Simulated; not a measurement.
# FSi2Ru2, a composed functional: a self-consistent calculation at fixed positions

Program: an electronic-structure code (development build), plane waves with its own PAW datasets. The cell is a known structure type with other elements put in, at an estimated volume. It was generated, and needn't be a real material.

## Input

Lengths are in Å, energies in eV and positions fractional. Keys for the starting density, mixing and convergence are left out.

```yaml
crystal:
  lattice:
    - [0.0, 3.93370399, 0.0]
    - [3.93370399, 0.0, 0.0]
    - [1.96685199, 1.96685199, -4.47847883]
  atoms:
    - { symbol: F, position: [0.0, 0.0, 0.0] }
    - { symbol: Si, position: [0.378, 0.378, 0.244] }
    - { symbol: Si, position: [0.622, 0.622, 0.756] }
    - { symbol: Ru, position: [0.75, 0.25, 0.5] }
    - { symbol: Ru, position: [0.25, 0.75, 0.5] }
kpoints:
  mp_grid: { grid: [5, 5, 4], shift: [0.5, 0.5, 0.5] }
magnetization:
  spin_polarized: false
scf:
  occupations: { method: fermi_dirac }
  lower_state_search: "off"
hamiltonian:
  pseudopotentials: { kind: paw }
  xc:
    exchange: { pbe: { weight: 1.0, kappa: 1.251, mu: 0.2516 } }
    correlation: pbesol
basis:
  ecutwfc: 420
```

## Result

- Free energy: -13935.9441 eV per cell, -2787.1888 eV per atom (its zero depends on the PAW datasets)
- Energy extrapolated to zero smearing: -13935.8511 eV per cell
- Valence electrons: 47
- k-points at the start of the run: 30
- Spin: not polarised

Electrons near each atom are the smooth valence density's integral over a sphere (radii in Å: F 0.96, Si 1.40, Ru 1.40). The spheres may overlap, only waves up to 11 Å⁻¹ are summed, and the values aren't ionic charges.

| Atom | Electrons |
|---|---|
| F 1 | 6.58 |
| Si 2 | 4.38 |
| Si 3 | 4.38 |
| Ru 4 | 15.65 |
| Ru 5 | 15.65 |

Long-wave Fourier components of the smooth valence density, as its integral over the cell times exp(-iG·r), in electrons:

| h k l | d, Å | Re | Im |
|---|---|---|---|
| 0 0 1 | 4.479 | -18.7 | 0.00 |
| 0 1 0 | 3.602 | 3.57 | 0.00 |
| 0 1 1 | 3.602 | 3.57 | 0.00 |
| 1 0 0 | 3.602 | 3.57 | 0.00 |
| 1 0 1 | 3.602 | 3.57 | 0.00 |
| 1 1 1 | 2.781 | -11.0 | 0.00 |
| 1 -1 0 | 2.781 | -11.0 | 0.00 |
| 0 1 2 | 2.378 | 5.45 | 0.00 |
| 0 1 -1 | 2.378 | 5.45 | 0.00 |
| 1 0 2 | 2.378 | 5.45 | 0.00 |
| 1 0 -1 | 2.378 | 5.45 | 0.00 |
| 1 1 0 | 2.363 | 19.6 | 0.00 |
| 1 1 2 | 2.363 | 19.6 | 0.00 |
| 1 -1 1 | 2.363 | 19.6 | 0.00 |

This state isn't known to be the ground state.
